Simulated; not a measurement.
# Cu4Ho2, PBE: a self-consistent calculation at fixed positions

Program: an electronic-structure code (development build), plane waves with its own PAW datasets. The cell is a known structure type with other elements put in, at an estimated volume. It was generated, and needn't be a real material.

## Input

Lengths are in Å, energies in eV and positions fractional. Keys for the starting density, mixing and convergence are left out.

```yaml
crystal:
  lattice:
    - [-2.162455, 3.468668, 3.659449]
    - [4.324911, 0.0, 0.0]
    - [2.162455, 3.468668, -3.659449]
  atoms:
    - { symbol: Cu, position: [0.2165, 0.1659, 0.8847] }
    - { symbol: Cu, position: [0.6153, 0.1659, 0.2835] }
    - { symbol: Cu, position: [0.7835, 0.8341, 0.1153] }
    - { symbol: Cu, position: [0.3847, 0.8341, 0.7165] }
    - { symbol: Ho, position: [0.7883, 0.5383, 0.7117] }
    - { symbol: Ho, position: [0.2117, 0.4617, 0.2883] }
kpoints:
  mp_grid: { grid: [4, 5, 4], shift: [0.0, 0.5, 0.0] }
magnetization:
  spin_polarized: false
scf:
  occupations: { method: cold, width: 0.1524 }
  lower_state_search: "off"
hamiltonian:
  pseudopotentials: { kind: paw }
  xc: pbe
basis:
  ecutwfc: 420
```

## Result

- Free energy: -49135.1555 eV per cell, -8189.1926 eV per atom (its zero depends on the PAW datasets)
- Energy extrapolated to zero smearing: -49135.1097 eV per cell
- Valence electrons: 118
- k-points at the start of the run: 27
- Spin: not polarised

Electrons near each atom are the smooth valence density's integral over a sphere (radii in Å: Cu 1.40, Ho 1.40). The spheres may overlap, only waves up to 11 Å⁻¹ are summed, and the values aren't ionic charges.

| Atom | Electrons |
|---|---|
| Cu 1 | 18.65 |
| Cu 2 | 18.65 |
| Cu 3 | 18.65 |
| Cu 4 | 18.65 |
| Ho 5 | 19.00 |
| Ho 6 | 19.00 |

Long-wave Fourier components of the smooth valence density, as its integral over the cell times exp(-iG·r), in electrons:

| h k l | d, Å | Re | Im |
|---|---|---|---|
| 1 0 0 | 5.035 | -10.2 | 0.00 |
| 0 0 1 | 5.035 | 10.2 | 0.00 |
| 1 -1 -1 | 3.723 | 2.03 | 0.00 |
| 0 1 0 | 3.723 | 2.03 | 0.00 |
| 1 0 -1 | 3.659 | -3.88 | 0.00 |
| 1 0 1 | 3.469 | 20.1 | 0.00 |
| 1 -1 -2 | 2.591 | 25.9 | 0.00 |
| 0 1 -1 | 2.591 | 25.9 | 0.00 |
| 1 1 0 | 2.591 | -25.9 | 0.00 |
| 2 -1 -1 | 2.591 | -25.9 | 0.00 |
| 0 1 2 | 2.538 | 44.9 | 0.00 |
| 1 1 1 | 2.538 | 44.9 | 0.00 |
| 1 -1 1 | 2.538 | 44.9 | 0.00 |
| 2 -1 0 | 2.538 | 44.9 | 0.00 |

This state isn't known to be the ground state.
